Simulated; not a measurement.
# Pd8Sb4, PBE: a self-consistent calculation at fixed positions

Program: an electronic-structure code (development build), plane waves with its own PAW datasets. The cell is a known structure type with other elements put in, then strained and with its atoms displaced. It was generated, and needn't be a real material.

## Input

Lengths are in Å, energies in eV and positions fractional. Keys for the starting density, mixing and convergence are left out.

```yaml
crystal:
  lattice:
    - [3.469504, -0.001135, 0.004698]
    - [1.737699, -9.020302, 0.009845]
    - [-0.009521, 0.005853, -7.036277]
  atoms:
    - { symbol: Pd, position: [0.013552, 0.035401, 0.008238] }
    - { symbol: Pd, position: [0.054753, 0.923378, 0.513783] }
    - { symbol: Pd, position: [0.213148, 0.641525, 0.864666] }
    - { symbol: Pd, position: [0.72472, 0.373986, 0.340887] }
    - { symbol: Pd, position: [0.372718, 0.327761, 0.039613] }
    - { symbol: Pd, position: [0.622291, 0.625048, 0.557026] }
    - { symbol: Pd, position: [0.601613, 0.796932, 0.161595] }
    - { symbol: Pd, position: [0.35042, 0.143583, 0.69107] }
    - { symbol: Sb, position: [0.515531, 0.895932, 0.826071] }
    - { symbol: Sb, position: [0.439765, 0.105952, 0.356665] }
    - { symbol: Sb, position: [0.146394, 0.62572, 0.282375] }
    - { symbol: Sb, position: [0.840765, 0.412724, 0.758783] }
kpoints:
  mp_grid: { grid: [5, 2, 3], shift: [0.5, 0.0, 0.5] }
magnetization:
  spin_polarized: false
scf:
  occupations: { method: fermi_dirac }
  lower_state_search: "off"
hamiltonian:
  pseudopotentials: { kind: paw }
  xc: pbe
basis:
  ecutwfc: 420
```

## Result

- Free energy: -81722.2440 eV per cell, -6810.1870 eV per atom (its zero depends on the PAW datasets)
- Energy extrapolated to zero smearing: -81722.1766 eV per cell
- Valence electrons: 204
- k-points at the start of the run: 16
- Spin: not polarised

Electrons near each atom are the smooth valence density's integral over a sphere (radii in Å: Pd 1.40, Sb 1.40). The spheres may overlap, only waves up to 11 Å⁻¹ are summed, and the values aren't ionic charges.

| Atom | Electrons |
|---|---|
| Pd 1 | 17.42 |
| Pd 2 | 17.35 |
| Pd 3 | 17.30 |
| Pd 4 | 17.27 |
| Pd 5 | 17.24 |
| Pd 6 | 17.58 |
| Pd 7 | 17.55 |
| Pd 8 | 17.53 |
| Sb 9 | 13.52 |
| Sb 10 | 13.24 |
| Sb 11 | 13.36 |
| Sb 12 | 13.21 |

Long-wave Fourier components of the smooth valence density, as its integral over the cell times exp(-iG·r), in electrons:

| h k l | d, Å | Re | Im |
|---|---|---|---|
| 0 1 0 | 9.020 | 4.78 | 7.66 |
| 0 0 1 | 7.036 | 1.19 | 3.82 |
| 0 1 -1 | 5.552 | 2.68 | -6.43 |
| 0 1 1 | 5.543 | 2.59 | 2.54 |
| 0 2 0 | 4.510 | 5.48 | -3.92 |
| 0 2 -1 | 3.800 | -19.6 | 1.00 |
| 0 2 1 | 3.794 | 0.63 | 24.9 |
| 0 0 2 | 3.518 | -2.41 | 8.80 |
| 1 1 0 | 3.408 | -0.11 | -10.6 |
| 1 0 0 | 3.407 | -17.8 | -10.4 |
| 0 1 -2 | 3.280 | 13.9 | 9.84 |
| 0 1 2 | 3.276 | 19.3 | -7.89 |
| 1 1 -1 | 3.070 | -15.8 | 22.7 |
| 1 0 -1 | 3.069 | -9.62 | -18.1 |

This state isn't known to be the ground state.
